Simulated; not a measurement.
# B10Gd5, r2SCAN: a self-consistent calculation at fixed positions

Program: an electronic-structure code (development build), plane waves with its own PAW datasets. The cell is a slab in vacuum. It was generated, and needn't be a real material.

## Input

Lengths are in Å, energies in eV and positions fractional. Keys for the starting density, mixing and convergence are left out.

```yaml
crystal:
  lattice:
    - [3.233526, 0.0, 0.0]
    - [1.623752, 2.931883, 0.0]
    - [0.0, 0.0, 34.93525194]
  atoms:
    - { symbol: B, position: [0.277823, 0.356149, 0.29598326] }
    - { symbol: B, position: [0.36915, 0.374278, 0.40570485] }
    - { symbol: B, position: [0.489947, 0.290953, 0.52520415] }
    - { symbol: B, position: [0.459673, 0.288279, 0.6426659] }
    - { symbol: B, position: [0.626742, 0.176702, 0.75669275] }
    - { symbol: B, position: [0.663542, 0.661358, 0.29702489] }
    - { symbol: B, position: [0.729469, 0.670624, 0.40440902] }
    - { symbol: B, position: [0.797095, 0.575097, 0.5218979] }
    - { symbol: B, position: [0.751446, 0.663657, 0.64049661] }
    - { symbol: B, position: [0.820038, 0.604983, 0.75031974] }
    - { symbol: Gd, position: [0.996419, 0.990987, 0.24330725] }
    - { symbol: Gd, position: [0.046969, 0.953429, 0.34702009] }
    - { symbol: Gd, position: [0.135049, 0.879409, 0.46826628] }
    - { symbol: Gd, position: [0.107225, 0.979817, 0.58389588] }
    - { symbol: Gd, position: [0.28226, 0.918752, 0.69403754] }
kpoints:
  mp_grid: { grid: [6, 6, 1], shift: [0.5, 0.5, 0.0] }
magnetization:
  spin_polarized: false
scf:
  occupations: { method: methfessel_paxton, width: 0.0844 }
hamiltonian:
  pseudopotentials: { kind: paw }
  xc: r2scan
efield:
  axis: 3
  dipole_correction: true
basis:
  ecutwfc: 500
```

## Result

- Free energy: -48257.6750 eV per cell, -3217.1783 eV per atom (its zero depends on the PAW datasets)
- Energy extrapolated to zero smearing: -48257.6746 eV per cell
- Valence electrons: 120
- k-points at the start of the run: 18
- Spin: not polarised

Electrons near each atom are the smooth valence density's integral over a sphere (radii in Å: B 1.15, Gd 1.40). The spheres may overlap, only waves up to 11 Å⁻¹ are summed, and the values aren't ionic charges.

| Atom | Electrons |
|---|---|
| B 1 | 3.08 |
| B 2 | 2.88 |
| B 3 | 2.96 |
| B 4 | 2.98 |
| B 5 | 2.67 |
| B 6 | 3.08 |
| B 7 | 2.88 |
| B 8 | 2.97 |
| B 9 | 3.00 |
| B 10 | 2.81 |
| Gd 11 | 16.08 |
| Gd 12 | 16.14 |
| Gd 13 | 16.03 |
| Gd 14 | 16.00 |
| Gd 15 | 16.18 |

Long-wave Fourier components of the smooth valence density, as its integral over the cell times exp(-iG·r), in electrons:

| h k l | d, Å | Re | Im |
|---|---|---|---|
| 0 0 1 | 34.935 | -64.9 | -7.89 |
| 0 0 2 | 17.468 | -16.3 | -3.27 |
| 0 0 3 | 11.645 | 20.6 | 9.17 |
| 0 0 4 | 8.734 | 12.6 | 3.33 |
| 0 0 5 | 6.987 | -10.6 | -6.19 |
| 0 0 6 | 5.822 | -5.65 | -6.17 |
| 0 0 7 | 4.991 | 0.59 | -1.64 |
| 0 0 8 | 4.367 | 1.31 | 32.4 |
| 0 0 9 | 3.882 | 12.4 | -40.9 |
| 0 0 10 | 3.494 | -9.38 | 13.3 |
| 0 0 11 | 3.176 | -11.9 | 9.52 |
| 0 1 0 | 2.932 | 40.5 | 16.2 |
| 0 1 1 | 2.922 | -20.6 | -16.2 |
| 0 1 -1 | 2.922 | -20.1 | -5.72 |

This state isn't known to be the ground state.
